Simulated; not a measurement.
# Se4BMg, a composed functional: a self-consistent calculation at fixed positions

Program: an electronic-structure code (development build), plane waves with its own PAW datasets. The cell is a known structure type with other elements put in, at an estimated volume. It was generated, and needn't be a real material.

## Input

Lengths are in Å, energies in eV and positions fractional. Keys for the starting density, mixing and convergence are left out.

```yaml
crystal:
  lattice:
    - [0.0, 5.455052, 0.0]
    - [5.818722, 0.0, 0.0]
    - [2.909361, 2.727526, -4.69654]
  atoms:
    - { symbol: Se, position: [0.405, 0.315, 0.77] }
    - { symbol: Se, position: [0.825, 0.915, 0.77] }
    - { symbol: Se, position: [0.595, 0.085, 0.23] }
    - { symbol: Se, position: [0.175, 0.685, 0.23] }
    - { symbol: B, position: [0.5, 0.0, 0.0] }
    - { symbol: Mg, position: [0.0, 0.0, 0.0] }
kpoints:
  mp_grid: { grid: [2, 2, 2], shift: [0, 0, 0] }
magnetization:
  spin_polarized: false
scf:
  occupations: { method: methfessel_paxton, width: 0.1779 }
hamiltonian:
  pseudopotentials: { kind: paw }
  xc:
    exchange: pbe
    correlation: pbe
    exx: { coeff: 0.322, omega: 0.172 }
basis:
  ecutwfc: 420
```

## Result

The hybrid ran on the mesh above. Its free energy and density were then corrected to a 4×4×4 mesh, by adding the change that a PBE run showed between the two meshes.

- Free energy: -23961.4373 eV per cell, -3993.5729 eV per atom (its zero depends on the PAW datasets)
- Valence electrons: 77
- k-points at the start of the run: 5
- Spin: not polarised

Electrons near each atom are the smooth valence density's integral over a sphere (radii in Å: Se 1.40, B 1.15, Mg 1.40). The spheres may overlap, only waves up to 11 Å⁻¹ are summed, and the values aren't ionic charges.

| Atom | Electrons |
|---|---|
| Se 1 | 15.13 |
| Se 2 | 15.13 |
| Se 3 | 15.13 |
| Se 4 | 15.13 |
| B 5 | 3.40 |
| Mg 6 | 10.03 |

Long-wave Fourier components of the smooth valence density, as its integral over the cell times exp(-iG·r), in electrons:

| h k l | d, Å | Re | Im |
|---|---|---|---|
| 0 1 0 | 4.947 | 23.3 | 0.00 |
| 0 1 1 | 4.947 | 23.3 | 0.00 |
| 1 0 0 | 4.717 | -3.73 | 0.00 |
| 1 0 1 | 4.717 | -3.73 | 0.00 |
| 0 0 1 | 4.697 | 17.3 | 0.00 |
| 1 1 1 | 3.980 | 2.22 | 0.00 |
| 1 -1 0 | 3.980 | 2.22 | 0.00 |
| 1 1 0 | 3.036 | 5.34 | 40.0 |
| 1 1 2 | 3.036 | 5.34 | -40.0 |
| 1 -1 1 | 3.036 | 5.34 | 40.0 |
| 1 -1 -1 | 3.036 | 5.34 | -40.0 |
| 0 2 1 | 2.909 | -26.0 | 0.00 |
| 0 1 2 | 2.757 | 1.06 | 0.00 |
| 0 1 -1 | 2.757 | 1.06 | 0.00 |

This state isn't known to be the ground state.
